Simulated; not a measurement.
# Ca3, a composed functional: a self-consistent calculation at fixed positions

Program: an electronic-structure code (development build), plane waves with its own PAW datasets. The cell is a known structure type with other elements put in, then strained and with its atoms displaced. It was generated, and needn't be a real material.

## Input

Lengths are in Å, energies in eV and positions fractional. Keys for the starting density, mixing and convergence are left out.

```yaml
crystal:
  lattice:
    - [2.017846, 3.532539, 0.008416]
    - [-2.056162, 3.554661, -0.008641]
    - [0.026499, -0.000202, 6.328233]
  atoms:
    - { symbol: Ca, position: [0.008373, 0.009877, 0.987812] }
    - { symbol: Ca, position: [0.367526, 0.318609, 0.243655] }
    - { symbol: Ca, position: [0.655946, 0.672231, 0.736006] }
kpoints:
  mp_grid: { grid: [3, 3, 2], shift: [0, 0, 0] }
magnetization:
  spin_polarized: false
scf:
  occupations: { method: fermi_dirac }
hamiltonian:
  pseudopotentials: { kind: paw }
  xc:
    exchange: pbe
    correlation: pbe
    exx: { coeff: 0.369, omega: 0.222 }
basis:
  ecutwfc: 420
```

## Result

The hybrid ran on the mesh above. Its free energy and density were then corrected to a 5×5×3 mesh, by adding the change that a PBE run showed between the two meshes.

- Free energy: -5450.6842 eV per cell, -1816.8947 eV per atom (its zero depends on the PAW datasets)
- Valence electrons: 30
- k-points at the start of the run: 10
- Spin: not polarised

Electrons near each atom are the smooth valence density's integral over a sphere (radii in Å: Ca 1.40). The spheres may overlap, only waves up to 11 Å⁻¹ are summed, and the values aren't ionic charges.

| Atom | Electrons |
|---|---|
| Ca 1 | 8.69 |
| Ca 2 | 8.47 |
| Ca 3 | 8.48 |

Long-wave Fourier components of the smooth valence density, as its integral over the cell times exp(-iG·r), in electrons:

| h k l | d, Å | Re | Im |
|---|---|---|---|
| 0 0 1 | 6.328 | 8.09 | 0.63 |
| 0 1 0 | 3.549 | 0.66 | -0.55 |
| 1 1 0 | 3.543 | 0.78 | -0.47 |
| 1 0 0 | 3.515 | -1.49 | 0.24 |
| 0 0 2 | 3.164 | -5.56 | -0.57 |
| 0 1 -1 | 3.105 | 15.6 | -1.12 |
| 1 1 1 | 3.092 | 15.7 | -0.02 |
| 1 1 -1 | 3.092 | -4.54 | 0.03 |
| 0 1 1 | 3.086 | -4.38 | -0.84 |
| 1 0 1 | 3.083 | -3.16 | 0.22 |
| 1 0 -1 | 3.064 | 14.1 | -1.91 |
| 0 1 -2 | 2.370 | 7.84 | -1.29 |
| 1 0 2 | 2.360 | 10.4 | 0.77 |
| 1 1 2 | 2.360 | 7.80 | 0.46 |

This state isn't known to be the ground state.
